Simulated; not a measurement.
# As4Hf4, PBEsol +U: a self-consistent calculation at fixed positions

Program: an electronic-structure code (development build), plane waves with its own PAW datasets. The cell is a known structure type with other elements put in, at an estimated volume. It was generated, and needn't be a real material.

## Input

Lengths are in Å, energies in eV and positions fractional. Keys for the starting density, mixing and convergence are left out.

```yaml
crystal:
  lattice:
    - [5.304118, 0.0, 0.0]
    - [0.0, 5.304118, 0.0]
    - [0.0, 0.0, 5.304118]
  atoms:
    - { symbol: As, position: [0.845, 0.845, 0.845] }
    - { symbol: As, position: [0.655, 0.155, 0.345] }
    - { symbol: As, position: [0.345, 0.655, 0.155] }
    - { symbol: As, position: [0.155, 0.345, 0.655] }
    - { symbol: Hf, position: [0.155, 0.155, 0.155] }
    - { symbol: Hf, position: [0.345, 0.845, 0.655] }
    - { symbol: Hf, position: [0.655, 0.345, 0.845] }
    - { symbol: Hf, position: [0.845, 0.655, 0.345] }
kpoints:
  mp_grid: { grid: [4, 4, 4], shift: [0.0, 0.0, 0.0] }
magnetization:
  spin_polarized: false
scf:
  occupations: { method: tetrahedron }
  lower_state_search: "off"
hamiltonian:
  pseudopotentials: { kind: paw }
  xc: pbesol
  hubbard:
    projectors: all-electron-ortho-atomic
    sites: [{ species: Hf, l: d, u_eff: 4.82 }]
basis:
  ecutwfc: 420
```

## Result

- Free energy: -81631.1698 eV per cell, -10203.8962 eV per atom (its zero depends on the PAW datasets)
- Valence electrons: 164
- k-points at the start of the run: 11
- Spin: not polarised

Electrons near each atom are the smooth valence density's integral over a sphere (radii in Å: As 1.40, Hf 1.40). The spheres may overlap, only waves up to 11 Å⁻¹ are summed, and the values aren't ionic charges.

| Atom | Electrons |
|---|---|
| As 1 | 14.35 |
| As 2 | 14.35 |
| As 3 | 14.35 |
| As 4 | 14.35 |
| Hf 5 | 23.94 |
| Hf 6 | 23.94 |
| Hf 7 | 23.94 |
| Hf 8 | 23.94 |

Eigenvalues of the Hubbard occupation matrices (for one spin):

- Hf 5 5d: 0.22 0.27 0.27 0.38 0.38
- Hf 6 5d: 0.22 0.27 0.27 0.38 0.38
- Hf 7 5d: 0.22 0.27 0.27 0.38 0.38
- Hf 8 5d: 0.22 0.27 0.27 0.38 0.38

Long-wave Fourier components of the smooth valence density, as its integral over the cell times exp(-iG·r), in electrons:

| h k l | d, Å | Re | Im |
|---|---|---|---|
| 0 1 1 | 3.751 | 0.00 | -15.3 |
| 0 1 -1 | 3.751 | 0.00 | -15.3 |
| 1 0 1 | 3.751 | 0.00 | -15.3 |
| 1 0 -1 | 3.751 | 0.00 | 15.3 |
| 1 1 0 | 3.751 | 0.00 | -15.3 |
| 1 -1 0 | 3.751 | 0.00 | -15.3 |
| 1 1 1 | 3.062 | 19.6 | 16.5 |
| 1 1 -1 | 3.062 | 19.6 | -16.5 |
| 1 -1 1 | 3.062 | 19.6 | -16.5 |
| 1 -1 -1 | 3.062 | 19.6 | 16.5 |
| 0 0 2 | 2.652 | -36.9 | 0.00 |
| 0 2 0 | 2.652 | -36.9 | 0.00 |
| 2 0 0 | 2.652 | -36.9 | 0.00 |
| 0 1 2 | 2.372 | 0.00 | -12.5 |

This state isn't known to be the ground state.
